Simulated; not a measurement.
# PdFe2Pb6, a composed functional: a self-consistent calculation at fixed positions

Program: an electronic-structure code (development build), plane waves with its own PAW datasets. The cell is a known structure type with other elements put in, at an estimated volume. It was generated, and needn't be a real material.

## Input

Lengths are in Å, energies in eV and positions fractional. Keys for the starting density, mixing and convergence are left out.

```yaml
crystal:
  lattice:
    - [0.0, 4.552038, 4.552038]
    - [4.552038, 0.0, 4.552038]
    - [4.552038, 4.552038, 0.0]
  atoms:
    - { symbol: Pd, position: [0.0, 0.0, 0.0] }
    - { symbol: Fe, position: [0.25, 0.25, 0.25] }
    - { symbol: Fe, position: [0.75, 0.75, 0.75] }
    - { symbol: Pb, position: [0.75, 0.25, 0.25] }
    - { symbol: Pb, position: [0.25, 0.75, 0.25] }
    - { symbol: Pb, position: [0.25, 0.75, 0.75] }
    - { symbol: Pb, position: [0.75, 0.25, 0.75] }
    - { symbol: Pb, position: [0.25, 0.25, 0.75] }
    - { symbol: Pb, position: [0.75, 0.75, 0.25] }
kpoints:
  mp_grid: { grid: [4, 4, 4], shift: [0.0, 0.0, 0.0] }
magnetization:
  spin_polarized: false
scf:
  occupations: { method: fermi_dirac }
  lower_state_search: "off"
hamiltonian:
  pseudopotentials: { kind: paw }
  xc:
    exchange: { pbe: { weight: 1.0, kappa: 1.293, mu: 0.1355 } }
    correlation: lda
basis:
  ecutwfc: 420
```

## Result

- Free energy: -87072.5800 eV per cell, -9674.7311 eV per atom (its zero depends on the PAW datasets)
- Energy extrapolated to zero smearing: -87072.2938 eV per cell
- Valence electrons: 134
- k-points at the start of the run: 8
- Spin: not polarised

Electrons near each atom are the smooth valence density's integral over a sphere (radii in Å: Pd 1.40, Fe 1.40, Pb 1.40). The spheres may overlap, only waves up to 11 Å⁻¹ are summed, and the values aren't ionic charges.

| Atom | Electrons |
|---|---|
| Pd 1 | 19.15 |
| Fe 2 | 15.21 |
| Fe 3 | 15.21 |
| Pb 4 | 12.38 |
| Pb 5 | 12.38 |
| Pb 6 | 12.38 |
| Pb 7 | 12.38 |
| Pb 8 | 12.38 |
| Pb 9 | 12.38 |

Long-wave Fourier components of the smooth valence density, as its integral over the cell times exp(-iG·r), in electrons:

| h k l | d, Å | Re | Im |
|---|---|---|---|
| 0 0 1 | 5.256 | 15.4 | 0.00 |
| 0 1 0 | 5.256 | 15.4 | 0.00 |
| 1 0 0 | 5.256 | 15.4 | 0.00 |
| 1 1 1 | 5.256 | 15.4 | 0.00 |
| 0 1 1 | 4.552 | 8.05 | 0.00 |
| 1 0 1 | 4.552 | 8.05 | 0.00 |
| 1 1 0 | 4.552 | 8.05 | 0.00 |
| 1 2 1 | 3.219 | 20.1 | 0.00 |
| 2 1 1 | 3.219 | 20.1 | 0.00 |
| 0 1 -1 | 3.219 | 20.1 | 0.00 |
| 1 0 -1 | 3.219 | 20.1 | 0.00 |
| 1 1 2 | 3.219 | 20.1 | 0.00 |
| 1 -1 0 | 3.219 | 20.1 | 0.00 |
| 0 1 2 | 2.745 | 10.9 | 0.00 |

This state isn't known to be the ground state.
